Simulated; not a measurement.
# Sn4S4, PBE: a self-consistent calculation at fixed positions

Program: an electronic-structure code (development build), plane waves with its own PAW datasets. The cell is a crystal's, with a point defect. It was generated, and needn't be a real material.

## Input

Lengths are in Å, energies in eV and positions fractional. Keys for the starting density, mixing and convergence are left out.

```yaml
crystal:
  lattice:
    - [4.252479, -0.061242, 0.079104]
    - [-0.158127, 10.597906, -0.06878]
    - [0.07271, -0.024485, 3.955758]
  atoms:
    - { symbol: Sn, position: [0.148357, 0.130538, 0.247042] }
    - { symbol: Sn, position: [0.861092, 0.904366, 0.7261] }
    - { symbol: S, position: [0.642902, 0.367724, 0.710357] }
    - { symbol: Sn, position: [0.381539, 0.635498, 0.221987] }
    - { symbol: Sn, position: [0.543261, 0.867685, 0.250269] }
    - { symbol: S, position: [0.544725, 0.160506, 0.729941] }
    - { symbol: S, position: [0.912291, 0.658024, 0.688262] }
    - { symbol: S, position: [0.080949, 0.372316, 0.306694] }
kpoints:
  mp_grid: { grid: [4, 2, 5], shift: [0.0, 0.5, 0.0] }
magnetization:
  spin_polarized: false
scf:
  occupations: { method: fermi_dirac }
  lower_state_search: "off"
hamiltonian:
  pseudopotentials: { kind: paw }
  xc: pbe
basis:
  ecutwfc: 420
```

## Result

- Free energy: -27701.2563 eV per cell, -3462.6570 eV per atom (its zero depends on the PAW datasets)
- Energy extrapolated to zero smearing: -27701.1905 eV per cell
- Valence electrons: 80
- k-points at the start of the run: 20
- Spin: not polarised

Electrons near each atom are the smooth valence density's integral over a sphere (radii in Å: Sn 1.40, S 1.32). The spheres may overlap, only waves up to 11 Å⁻¹ are summed, and the values aren't ionic charges.

| Atom | Electrons |
|---|---|
| Sn 1 | 12.19 |
| Sn 2 | 12.60 |
| S 3 | 5.09 |
| Sn 4 | 12.18 |
| Sn 5 | 12.77 |
| S 6 | 5.35 |
| S 7 | 5.26 |
| S 8 | 5.11 |

Long-wave Fourier components of the smooth valence density, as its integral over the cell times exp(-iG·r), in electrons:

| h k l | d, Å | Re | Im |
|---|---|---|---|
| 0 1 0 | 10.594 | 12.4 | 9.36 |
| 0 2 0 | 5.297 | -3.52 | 0.31 |
| 1 0 0 | 4.249 | -4.08 | -0.24 |
| 1 -1 0 | 3.984 | 10.3 | 14.2 |
| 0 0 1 | 3.954 | -3.61 | -12.6 |
| 1 1 0 | 3.905 | -3.72 | -2.38 |
| 0 1 -1 | 3.719 | -2.40 | -0.05 |
| 0 1 1 | 3.690 | 1.79 | 2.11 |
| 0 3 0 | 3.531 | -3.96 | 9.84 |
| 1 -2 0 | 3.362 | 24.1 | 3.37 |
| 1 2 0 | 3.268 | -16.4 | 1.22 |
| 0 2 -1 | 3.187 | 11.3 | -6.24 |
| 0 2 1 | 3.150 | -11.1 | -0.11 |
| 1 0 1 | 2.949 | -23.0 | 7.46 |

This state isn't known to be the ground state.
